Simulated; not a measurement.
# Pt2Si2Tm, r2SCAN +U: a self-consistent calculation at fixed positions

Program: an electronic-structure code (development build), plane waves with its own PAW datasets. The cell is strained, with displaced atoms. It was generated, and needn't be a real material.

## Input

Lengths are in Å, energies in eV and positions fractional. Keys for the starting density, mixing and convergence are left out.

```yaml
crystal:
  lattice:
    - [0.016932, 4.185974, -0.099622]
    - [4.109986, 0.016932, -0.015493]
    - [2.081999, 2.220665, -5.061566]
  atoms:
    - { symbol: Pt, position: [0.74662, 0.241377, 0.502142] }
    - { symbol: Pt, position: [0.237712, 0.74525, 0.506692] }
    - { symbol: Si, position: [0.35618, 0.366264, 0.26336] }
    - { symbol: Si, position: [0.649854, 0.629197, 0.735837] }
    - { symbol: Tm, position: [0.989102, 0.988757, 0.0003] }
kpoints:
  mp_grid: { grid: [5, 5, 4], shift: [0.0, 0.5, 0.5] }
magnetization:
  spin_polarized: false
scf:
  occupations: { method: fermi_dirac }
hamiltonian:
  pseudopotentials: { kind: paw }
  xc: r2scan
  hubbard:
    projectors: all-electron-ortho-atomic
    sites: [{ species: Pt, l: d, u_eff: 4.43 }]
basis:
  ecutwfc: 500
```

## Result

- Free energy: -39274.7362 eV per cell, -7854.9472 eV per atom (its zero depends on the PAW datasets)
- Energy extrapolated to zero smearing: -39274.5691 eV per cell
- Valence electrons: 67
- k-points at the start of the run: 50
- Spin: not polarised

Electrons near each atom are the smooth valence density's integral over a sphere (radii in Å: Pt 1.40, Si 1.40, Tm 1.40). The spheres may overlap, only waves up to 11 Å⁻¹ are summed, and the values aren't ionic charges.

| Atom | Electrons |
|---|---|
| Pt 1 | 17.50 |
| Pt 2 | 17.52 |
| Si 3 | 3.86 |
| Si 4 | 3.99 |
| Tm 5 | 20.79 |

Eigenvalues of the Hubbard occupation matrices (for one spin):

- Pt 1 5d: 0.90 0.91 0.91 0.93 0.93
- Pt 2 5d: 0.90 0.91 0.91 0.93 0.93

Long-wave Fourier components of the smooth valence density, as its integral over the cell times exp(-iG·r), in electrons:

| h k l | d, Å | Re | Im |
|---|---|---|---|
| 0 0 1 | 5.000 | -10.7 | 0.80 |
| 1 0 1 | 3.925 | 14.7 | 1.24 |
| 0 1 1 | 3.811 | 14.6 | 1.18 |
| 1 0 0 | 3.795 | 16.3 | 1.30 |
| 0 1 0 | 3.792 | 15.6 | 1.23 |
| 1 1 1 | 2.943 | -4.13 | 0.74 |
| 1 -1 0 | 2.920 | -3.98 | -0.26 |
| 1 0 2 | 2.669 | 15.7 | 0.94 |
| 0 1 2 | 2.598 | 16.1 | 0.98 |
| 1 1 2 | 2.580 | 32.9 | 2.61 |
| 0 1 -1 | 2.580 | 15.3 | 1.05 |
| 1 -1 1 | 2.553 | 32.7 | -0.43 |
| 1 0 -1 | 2.548 | 14.3 | 0.91 |
| 0 0 2 | 2.500 | 30.8 | -1.06 |

This state isn't known to be the ground state.
